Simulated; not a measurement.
# Ag2Se4In2, PBE with spin-orbit coupling: a self-consistent calculation at fixed positions

Program: an electronic-structure code (development build), plane waves with its own PAW datasets. The cell matches entry 1509409 of the Crystallography Open Database, at 1.041 times its volume per atom.

## Input

Lengths are in Å, energies in eV and positions fractional. Keys for the starting density, mixing and convergence are left out.

```yaml
crystal:
  lattice:
    - [-3.09331501, 3.09331501, 5.93536597]
    - [3.09331501, -3.09331501, 5.93536597]
    - [3.09331501, 3.09331501, -5.93536597]
  atoms:
    - { symbol: Ag, position: [0.0, 0.0, 0.0] }
    - { symbol: Ag, position: [0.75, 0.25, 0.5] }
    - { symbol: Se, position: [0.375, 0.38345, 0.50845] }
    - { symbol: Se, position: [0.61655, 0.125, 0.99155] }
    - { symbol: Se, position: [0.875, 0.86655, 0.49155] }
    - { symbol: Se, position: [0.13345, 0.625, 0.00845] }
    - { symbol: In, position: [0.5, 0.5, 0.0] }
    - { symbol: In, position: [0.25, 0.75, 0.5] }
kpoints:
  mp_grid: { grid: [4, 4, 4], shift: [0.5, 0.5, 0.5] }
magnetization:
  noncollinear: true
  spin_orbit: true
scf:
  occupations: { method: fermi_dirac }
hamiltonian:
  pseudopotentials: { kind: paw_fr }
  xc: pbe
total_charge: 1
basis:
  ecutwfc: 420
```

## Result

- Free energy: -48272.6236 eV per cell, -6034.0780 eV per atom (its zero depends on the PAW datasets)
- Energy extrapolated to zero smearing: -48272.5481 eV per cell
- Valence electrons: 127
- k-points at the start of the run: 11
- Spin: spinor wavefunctions, with every site's spin moment under 0.01 μB

Electrons near each atom are the smooth valence density's integral over a sphere (radii in Å: Ag 1.40, Se 1.40, In 1.40). The spheres may overlap, only waves up to 11 Å⁻¹ are summed, and the values aren't ionic charges.

| Atom | Electrons |
|---|---|
| Ag 1 | 17.95 |
| Ag 2 | 17.95 |
| Se 3 | 14.97 |
| Se 4 | 14.97 |
| Se 5 | 14.97 |
| Se 6 | 14.97 |
| In 7 | 11.44 |
| In 8 | 11.44 |

Long-wave Fourier components of the smooth valence density, as its integral over the cell times exp(-iG·r), in electrons:

| h k l | d, Å | Re | Im |
|---|---|---|---|
| 0 1 0 | 5.486 | 4.91 | -4.91 |
| 0 1 -1 | 5.486 | 4.91 | 4.91 |
| 1 0 0 | 5.486 | 4.91 | 4.91 |
| 1 0 -1 | 5.486 | 4.91 | -4.91 |
| 0 2 -1 | 3.522 | 44.9 | -47.6 |
| 1 1 0 | 3.522 | 44.9 | 47.6 |
| 1 1 -2 | 3.522 | 44.9 | 47.6 |
| 2 0 -1 | 3.522 | 44.9 | -47.6 |
| 1 2 -1 | 3.333 | 6.28 | 6.28 |
| 1 2 -2 | 3.333 | 6.28 | -6.28 |
| 2 1 -1 | 3.333 | 6.28 | -6.28 |
| 2 1 -2 | 3.333 | 6.28 | 6.28 |
| 1 -1 -1 | 3.093 | -2.92 | 0.00 |
| 1 -1 1 | 3.093 | -2.92 | 0.00 |

This state isn't known to be the ground state.
